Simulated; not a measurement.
# Ru2BeAs2, PBE: a self-consistent calculation at fixed positions

Program: an electronic-structure code (development build), plane waves with its own PAW datasets. The cell is a known structure type with other elements put in, then strained and with its atoms displaced. It was generated, and needn't be a real material.

## Input

Lengths are in Å, energies in eV and positions fractional. Keys for the starting density, mixing and convergence are left out.

```yaml
crystal:
  lattice:
    - [-0.015959, 4.136481, 0.026854]
    - [4.05881, -0.015959, 0.017295]
    - [2.001627, 2.029521, -4.555882]
  atoms:
    - { symbol: Ru, position: [0.782667, 0.217633, 0.531803] }
    - { symbol: Ru, position: [0.215257, 0.813412, 0.513025] }
    - { symbol: Be, position: [0.085509, 0.959872, 0.976269] }
    - { symbol: As, position: [0.357265, 0.344728, 0.2996] }
    - { symbol: As, position: [0.567982, 0.573831, 0.759596] }
kpoints:
  mp_grid: { grid: [5, 5, 4], shift: [0.5, 0.5, 0.0] }
magnetization:
  spin_polarized: false
scf:
  occupations: { method: fermi_dirac }
  lower_state_search: "off"
hamiltonian:
  pseudopotentials: { kind: paw }
  xc: pbe
basis:
  ecutwfc: 420
```

## Result

- Free energy: -21558.3726 eV per cell, -4311.6745 eV per atom (its zero depends on the PAW datasets)
- Energy extrapolated to zero smearing: -21558.3318 eV per cell
- Valence electrons: 64
- k-points at the start of the run: 51
- Spin: not polarised

Electrons near each atom are the smooth valence density's integral over a sphere (radii in Å: Ru 1.40, Be 1.31, As 1.40). The spheres may overlap, only waves up to 11 Å⁻¹ are summed, and the values aren't ionic charges.

| Atom | Electrons |
|---|---|
| Ru 1 | 15.84 |
| Ru 2 | 16.03 |
| Be 3 | 1.29 |
| As 4 | 15.43 |
| As 5 | 14.82 |

Long-wave Fourier components of the smooth valence density, as its integral over the cell times exp(-iG·r), in electrons:

| h k l | d, Å | Re | Im |
|---|---|---|---|
| 0 0 1 | 4.577 | -27.2 | 4.31 |
| 1 0 0 | 3.788 | -12.0 | -4.59 |
| 1 0 1 | 3.751 | -17.0 | 0.00 |
| 0 1 0 | 3.722 | -8.95 | -4.79 |
| 0 1 1 | 3.699 | -17.3 | 0.76 |
| 1 -1 0 | 2.908 | 3.49 | -2.48 |
| 1 1 1 | 2.885 | -0.13 | 9.97 |
| 1 0 -1 | 2.471 | 8.98 | 4.60 |
| 1 -1 -1 | 2.458 | 12.5 | 3.10 |
| 1 1 0 | 2.458 | 18.5 | -0.07 |
| 1 -1 1 | 2.451 | 10.1 | 0.09 |
| 0 1 -1 | 2.449 | 6.33 | 5.34 |
| 1 0 2 | 2.440 | 20.6 | -3.55 |
| 0 1 2 | 2.429 | 17.9 | -2.70 |

This state isn't known to be the ground state.
